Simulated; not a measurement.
# Cs2MoCl6, r2SCAN: a self-consistent calculation at fixed positions

Program: an electronic-structure code (development build), plane waves with its own PAW datasets. The cell is strained, with displaced atoms. It was generated, and needn't be a real material.

## Input

Lengths are in Å, energies in eV and positions fractional. Keys for the starting density, mixing and convergence are left out.

```yaml
crystal:
  lattice:
    - [-0.203906, 4.925335, 4.692937]
    - [4.944367, 0.021501, 4.467529]
    - [5.250562, 5.006123, -0.284694]
  atoms:
    - { symbol: Cs, position: [0.244478, 0.256146, 0.237946] }
    - { symbol: Cs, position: [0.715556, 0.769156, 0.755577] }
    - { symbol: Mo, position: [0.983915, 0.993626, 0.013165] }
    - { symbol: Cl, position: [0.219737, 0.789605, 0.233576] }
    - { symbol: Cl, position: [0.271416, 0.733228, 0.776517] }
    - { symbol: Cl, position: [0.751102, 0.243792, 0.779089] }
    - { symbol: Cl, position: [0.767689, 0.216011, 0.214232] }
    - { symbol: Cl, position: [0.258818, 0.206956, 0.749454] }
    - { symbol: Cl, position: [0.772893, 0.767272, 0.242146] }
kpoints:
  mp_grid: { grid: [3, 4, 3], shift: [0.5, 0.5, 0.0] }
magnetization:
  spin_polarized: false
scf:
  occupations: { method: fermi_dirac, width: 0.0472 }
  lower_state_search: "off"
hamiltonian:
  pseudopotentials: { kind: paw }
  xc: r2scan
basis:
  ecutwfc: 500
```

## Result

- Free energy: -22853.4501 eV per cell, -2539.2722 eV per atom (its zero depends on the PAW datasets)
- Energy extrapolated to zero smearing: -22853.3988 eV per cell
- Valence electrons: 74
- k-points at the start of the run: 18
- Spin: not polarised

Electrons near each atom are the smooth valence density's integral over a sphere (radii in Å: Cs 1.40, Mo 1.40, Cl 1.28). The spheres may overlap, only waves up to 11 Å⁻¹ are summed, and the values aren't ionic charges.

| Atom | Electrons |
|---|---|
| Cs 1 | 6.71 |
| Cs 2 | 6.72 |
| Mo 3 | 13.14 |
| Cl 4 | 6.35 |
| Cl 5 | 6.26 |
| Cl 6 | 6.31 |
| Cl 7 | 6.39 |
| Cl 8 | 6.30 |
| Cl 9 | 6.48 |

Long-wave Fourier components of the smooth valence density, as the integral over the cell of the density times exp(-iG·r), in electrons:

| h k l | d, Å | Re | Im |
|---|---|---|---|
| 0 0 1 | 5.966 | 16.6 | -0.75 |
| 1 0 0 | 5.841 | 11.8 | 0.90 |
| 1 1 1 | 5.524 | 17.7 | 0.79 |
| 0 1 0 | 5.500 | 16.2 | 0.51 |
| 0 1 1 | 5.177 | 10.4 | -2.24 |
| 1 0 1 | 4.954 | 10.4 | -3.84 |
| 1 1 0 | 4.704 | 10.4 | 1.45 |
| 1 0 -1 | 3.674 | 8.48 | 6.20 |
| 1 1 2 | 3.614 | 9.33 | 0.81 |
| 1 -1 0 | 3.546 | 8.39 | 1.43 |
| 0 1 -1 | 3.430 | 8.20 | 1.49 |
| 2 1 1 | 3.393 | 7.66 | 2.74 |
| 1 2 1 | 3.316 | 8.63 | -2.89 |
| 0 1 2 | 3.199 | 3.75 | -2.10 |

This state isn't known to be the ground state.
